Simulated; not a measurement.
# Ca7N2Tl3, a composed functional: a self-consistent calculation at fixed positions

Program: an electronic-structure code (development build), plane waves with its own PAW datasets. The cell is a slab in vacuum. It was generated, and needn't be a real material.

## Input

Lengths are in Å, energies in eV and positions fractional. Keys for the starting density, mixing and convergence are left out.

```yaml
crystal:
  lattice:
    - [4.919619, 0.0, 0.0]
    - [2.408152, 12.18736, 0.0]
    - [0.0, 0.0, 16.71115]
  atoms:
    - { symbol: Ca, position: [0.967476, 0.002472, 0.214365] }
    - { symbol: "N", position: [0.080558, 0.794831, 0.214661] }
    - { symbol: "N", position: [0.871211, 0.196558, 0.228568] }
    - { symbol: Ca, position: [0.446022, 0.196956, 0.204616] }
    - { symbol: Ca, position: [0.592958, 0.813923, 0.215876] }
    - { symbol: Ca, position: [0.222779, 0.598608, 0.222179] }
    - { symbol: Ca, position: [0.810351, 0.3978, 0.2071] }
    - { symbol: Tl, position: [0.263882, 0.421442, 0.05192] }
    - { symbol: Tl, position: [0.676365, 0.579892, 0.07529] }
    - { symbol: Tl, position: [0.506031, 0.004561, 0.075114] }
    - { symbol: Ca, position: [0.090918, 0.807457, 0.070556] }
    - { symbol: Ca, position: [0.891675, 0.207609, 0.072537] }
kpoints:
  mp_grid: { grid: [4, 2, 1], shift: [0.0, 0.5, 0.0] }
magnetization:
  spin_polarized: false
scf:
  occupations: { method: fermi_dirac }
  lower_state_search: "off"
hamiltonian:
  pseudopotentials: { kind: paw }
  xc: { exchange: { pbe: 0.11, slater: 0.89 }, correlation: pbe }
basis:
  ecutwfc: 420
```

## Result

- Free energy: -46330.3089 eV per cell, -3860.8591 eV per atom (its zero depends on the PAW datasets)
- Energy extrapolated to zero smearing: -46330.1508 eV per cell
- Valence electrons: 119
- k-points at the start of the run: 4
- Spin: not polarised

Electrons near each atom are the smooth valence density's integral over a sphere (radii in Å: Ca 1.40, N 1.02, Tl 1.40). The spheres may overlap, only waves up to 11 Å⁻¹ are summed, and the values aren't ionic charges.

| Atom | Electrons |
|---|---|
| Ca 1 | 8.54 |
| N 2 | 4.59 |
| N 3 | 4.61 |
| Ca 4 | 8.67 |
| Ca 5 | 8.50 |
| Ca 6 | 8.44 |
| Ca 7 | 8.46 |
| Tl 8 | 11.24 |
| Tl 9 | 11.27 |
| Tl 10 | 11.31 |
| Ca 11 | 8.41 |
| Ca 12 | 8.40 |

Long-wave Fourier components of the smooth valence density, as its integral over the cell times exp(-iG·r), in electrons:

| h k l | d, Å | Re | Im |
|---|---|---|---|
| 0 0 1 | 16.711 | 65.3 | -81.3 |
| 0 1 0 | 12.187 | 0.49 | -1.07 |
| 0 1 1 | 9.847 | -2.59 | -5.20 |
| 0 1 -1 | 9.847 | -2.91 | 2.12 |
| 0 0 2 | 8.356 | -14.8 | -64.6 |
| 0 1 2 | 6.891 | -7.97 | -2.55 |
| 0 1 -2 | 6.891 | -6.63 | -0.61 |
| 0 2 0 | 6.094 | 2.88 | 0.74 |
| 0 2 1 | 5.725 | 6.37 | 4.65 |
| 0 2 -1 | 5.725 | 8.30 | -1.26 |
| 0 0 3 | 5.570 | -18.4 | -7.19 |
| 0 1 3 | 5.066 | -6.76 | 3.89 |
| 0 1 -3 | 5.066 | -5.32 | -4.79 |
| 0 2 2 | 4.923 | 11.7 | -1.11 |

This state isn't known to be the ground state.
